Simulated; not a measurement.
# Ge2H8, r2SCAN: a self-consistent calculation at fixed positions

Program: an electronic-structure code (development build), plane waves with its own PAW datasets. The cell is a known structure type with other elements put in, then strained and with its atoms displaced. It was generated, and needn't be a real material.

## Input

Lengths are in Å, energies in eV and positions fractional. Keys for the starting density, mixing and convergence are left out.

```yaml
crystal:
  lattice:
    - [-0.018724, 4.306836, -0.024176]
    - [4.273424, -2.171688, -0.046692]
    - [-0.055399, 2.194653, -7.099575]
  atoms:
    - { symbol: Ge, position: [0.943011, 0.758171, 0.75644] }
    - { symbol: Ge, position: [0.096269, 0.257501, 0.255096] }
    - { symbol: H, position: [0.985857, 0.473491, 0.797105] }
    - { symbol: H, position: [0.30484, 0.035376, 0.683982] }
    - { symbol: H, position: [0.034655, 0.560898, 0.199384] }
    - { symbol: H, position: [0.684403, 0.971704, 0.2993] }
    - { symbol: H, position: [0.787184, 0.668782, 0.580871] }
    - { symbol: H, position: [0.687753, 0.854933, 0.923509] }
    - { symbol: H, position: [0.265829, 0.382076, 0.426648] }
    - { symbol: H, position: [0.309931, 0.152455, 0.068943] }
kpoints:
  mp_grid: { grid: [5, 4, 3], shift: [0.5, 0.5, 0.5] }
magnetization:
  spin_polarized: false
scf:
  occupations: { method: cold, width: 0.0117 }
  lower_state_search: "off"
hamiltonian:
  pseudopotentials: { kind: paw }
  xc: r2scan
basis:
  ecutwfc: 500
```

## Result

- Free energy: -8731.8469 eV per cell, -873.1847 eV per atom (its zero depends on the PAW datasets)
- Energy extrapolated to zero smearing: -8731.8469 eV per cell
- Valence electrons: 36
- k-points at the start of the run: 30
- Spin: not polarised

Electrons near each atom are the smooth valence density's integral over a sphere (radii in Å: Ge 1.40, H 0.66). The spheres may overlap, only waves up to 11 Å⁻¹ are summed, and the values aren't ionic charges.

| Atom | Electrons |
|---|---|
| Ge 1 | 13.56 |
| Ge 2 | 13.28 |
| H 3 | 0.69 |
| H 4 | 0.71 |
| H 5 | 0.62 |
| H 6 | 0.64 |
| H 7 | 0.68 |
| H 8 | 0.67 |
| H 9 | 0.66 |
| H 10 | 0.66 |

Long-wave Fourier components of the smooth valence density, as the integral over the cell of the density times exp(-iG·r), in electrons:

| h k l | d, Å | Re | Im |
|---|---|---|---|
| 0 0 1 | 7.087 | 0.03 | 0.05 |
| 0 1 0 | 4.264 | 0.04 | 0.31 |
| 1 -1 1 | 3.729 | 19.5 | -1.85 |
| 1 -1 0 | 3.716 | 10.1 | -0.82 |
| 1 0 1 | 3.711 | -9.87 | 1.78 |
| 1 0 0 | 3.686 | 19.3 | -2.41 |
| 0 1 1 | 3.666 | -21.1 | 1.76 |
| 0 1 -1 | 3.642 | 22.4 | -0.42 |
| 0 0 2 | 3.543 | -21.6 | 1.32 |
| 1 -1 2 | 2.998 | -9.08 | 1.22 |
| 1 0 2 | 2.996 | -18.7 | 3.00 |
| 1 -1 -1 | 2.978 | -18.6 | 0.63 |
| 1 0 -1 | 2.956 | 9.13 | -0.90 |
| 0 1 2 | 2.735 | -0.07 | -0.30 |

This state isn't known to be the ground state.
